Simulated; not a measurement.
# Be3F6, r2SCAN: a self-consistent calculation at fixed positions

Program: an electronic-structure code (development build), plane waves with its own PAW datasets. The cell is a crystal's, with a point defect. It was generated, and needn't be a real material.

## Input

Lengths are in Å, energies in eV and positions fractional. Keys for the starting density, mixing and convergence are left out.

```yaml
crystal:
  lattice:
    - [2.457187, 4.158034, -0.008023]
    - [-2.544488, 4.208438, -0.00152]
    - [-0.00714, -0.00605, 5.317975]
  atoms:
    - { symbol: Be, position: [0.526693, 0.482948, 0.007645] }
    - { symbol: F, position: [0.485668, 0.005119, 0.330204] }
    - { symbol: Be, position: [0.971609, 0.513273, 0.703128] }
    - { symbol: F, position: [0.222386, 0.187428, 0.501679] }
    - { symbol: F, position: [0.789944, 0.375943, 0.865229] }
    - { symbol: F, position: [0.587569, 0.214918, 0.153431] }
    - { symbol: F, position: [0.804983, 0.760339, 0.511358] }
    - { symbol: F, position: [0.254203, 0.545674, 0.869772] }
    - { symbol: Be, position: [0.426908, 0.805849, 0.168501] }
kpoints:
  mp_grid: { grid: [4, 4, 4], shift: [0.5, 0.0, 0.5] }
magnetization:
  spin_polarized: true
scf:
  occupations: { method: gaussian, width: 0.1214 }
hamiltonian:
  pseudopotentials: { kind: paw }
  xc: r2scan
total_charge: -1
basis:
  ecutwfc: 500
```

## Result

- Free energy: -5128.9922 eV per cell, -569.8880 eV per atom (its zero depends on the PAW datasets)
- Energy extrapolated to zero smearing: -5128.9922 eV per cell
- Valence electrons: 49
- k-points at the start of the run: 32
- Spin: collinear
- Total spin moment of the cell: about 1.0 μB

Electrons near each atom are the smooth valence density's integral over a sphere (radii in Å: Be 1.31, F 0.96). The spheres may overlap, only waves up to 11 Å⁻¹ are summed, and the values aren't ionic charges. The spin moments are the program's own, from other spheres that don't overlap.

| Atom | Electrons | Spin moment, μB |
|---|---|---|
| Be 1 | 8.17 | 0.00 |
| F 2 | 7.02 | 0.37 |
| Be 3 | 4.42 | 0.01 |
| F 4 | 6.83 | 0.31 |
| F 5 | 6.93 | 0.00 |
| F 6 | 6.94 | 0.04 |
| F 7 | 6.87 | 0.01 |
| F 8 | 6.89 | 0.01 |
| Be 9 | 3.59 | 0.01 |

Long-wave Fourier components of the smooth valence density, as its integral over the cell times exp(-iG·r), in electrons:

| h k l | d, Å | Re | Im |
|---|---|---|---|
| 0 0 1 | 5.318 | -1.99 | -0.96 |
| 0 1 0 | 4.332 | -1.86 | -7.39 |
| 1 0 0 | 4.254 | -8.01 | 2.30 |
| 1 1 0 | 4.183 | -9.57 | 4.16 |
| 0 1 1 | 3.360 | -14.4 | -18.4 |
| 0 1 -1 | 3.357 | -8.73 | 8.70 |
| 1 0 -1 | 3.328 | -5.15 | -9.43 |
| 1 0 1 | 3.316 | -2.15 | 13.0 |
| 1 1 -1 | 3.291 | 14.7 | -1.65 |
| 1 1 1 | 3.284 | 21.3 | 9.70 |
| 0 0 2 | 2.659 | 4.82 | 7.95 |
| 1 -1 0 | 2.500 | -4.22 | -4.06 |
| 1 2 0 | 2.457 | -13.2 | -4.94 |
| 2 1 0 | 2.414 | 2.89 | -2.24 |

This state isn't known to be the ground state.
